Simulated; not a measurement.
# GeSrP2O8, r2SCAN with spin-orbit coupling: a self-consistent calculation at fixed positions

Program: an electronic-structure code (development build), plane waves with its own PAW datasets. The cell is a known structure type with other elements put in, at an estimated volume. It was generated, and needn't be a real material.

## Input

Lengths are in Å, energies in eV and positions fractional. Keys for the starting density, mixing and convergence are left out.

```yaml
crystal:
  lattice:
    - [3.937739, 2.508665, 0.0]
    - [3.937739, -2.508665, 0.0]
    - [0.658539, 0.0, -7.597394]
  atoms:
    - { symbol: Ge, position: [0.0, 0.0, 0.0] }
    - { symbol: Sr, position: [0.0, 0.0, 0.5] }
    - { symbol: P, position: [0.36962, 0.36962, 0.80495] }
    - { symbol: P, position: [0.63038, 0.63038, 0.19505] }
    - { symbol: O, position: [0.2314, 0.2314, 0.9527] }
    - { symbol: O, position: [0.7686, 0.7686, 0.0473] }
    - { symbol: O, position: [0.3175, 0.3175, 0.6172] }
    - { symbol: O, position: [0.6825, 0.6825, 0.3828] }
    - { symbol: O, position: [0.7288, 0.2294, 0.826] }
    - { symbol: O, position: [0.7706, 0.2712, 0.174] }
    - { symbol: O, position: [0.2712, 0.7706, 0.174] }
    - { symbol: O, position: [0.2294, 0.7288, 0.826] }
kpoints:
  mp_grid: { grid: [4, 4, 3], shift: [0.0, 0.0, 0.0] }
magnetization:
  noncollinear: true
  spin_orbit: true
scf:
  occupations: { method: fermi_dirac }
hamiltonian:
  pseudopotentials: { kind: paw_fr }
  xc: r2scan
basis:
  ecutwfc: 500
```

## Result

- Free energy: -13926.6869 eV per cell, -1160.5572 eV per atom (its zero depends on the PAW datasets)
- Energy extrapolated to zero smearing: -13926.6869 eV per cell
- Valence electrons: 82
- k-points at the start of the run: 17
- Spin: spinor wavefunctions, with every site's spin moment under 0.01 μB

Electrons near each atom are the smooth valence density's integral over a sphere (radii in Å: Ge 1.40, Sr 1.40, P 1.39, O 0.95). The spheres may overlap, only waves up to 11 Å⁻¹ are summed, and the values aren't ionic charges.

| Atom | Electrons |
|---|---|
| Ge 1 | 14.93 |
| Sr 2 | 7.88 |
| P 3 | 10.12 |
| P 4 | 10.12 |
| O 5 | 6.06 |
| O 6 | 6.06 |
| O 7 | 5.91 |
| O 8 | 5.91 |
| O 9 | 6.02 |
| O 10 | 6.02 |
| O 11 | 6.02 |
| O 12 | 6.02 |

Long-wave Fourier components of the smooth valence density, as the integral over the cell of the density times exp(-iG·r), in electrons:

| h k l | d, Å | Re | Im |
|---|---|---|---|
| 0 0 1 | 7.597 | 20.2 | 0.00 |
| 1 0 0 | 4.227 | 10.5 | 0.00 |
| 0 1 0 | 4.227 | 10.5 | 0.00 |
| 1 1 0 | 3.923 | 19.2 | 0.00 |
| 0 0 2 | 3.799 | 10.5 | 0.00 |
| 1 0 1 | 3.769 | 20.2 | 0.00 |
| 0 1 1 | 3.769 | 20.2 | 0.00 |
| 1 0 -1 | 3.623 | -4.08 | 0.00 |
| 0 1 -1 | 3.623 | -4.08 | 0.00 |
| 1 1 1 | 3.615 | -3.84 | 0.00 |
| 1 1 -1 | 3.369 | 21.1 | 0.00 |
| 0 1 2 | 2.893 | 13.6 | 0.00 |
| 1 0 2 | 2.893 | 13.6 | 0.00 |
| 1 1 2 | 2.855 | -1.49 | 0.00 |

This state isn't known to be the ground state.
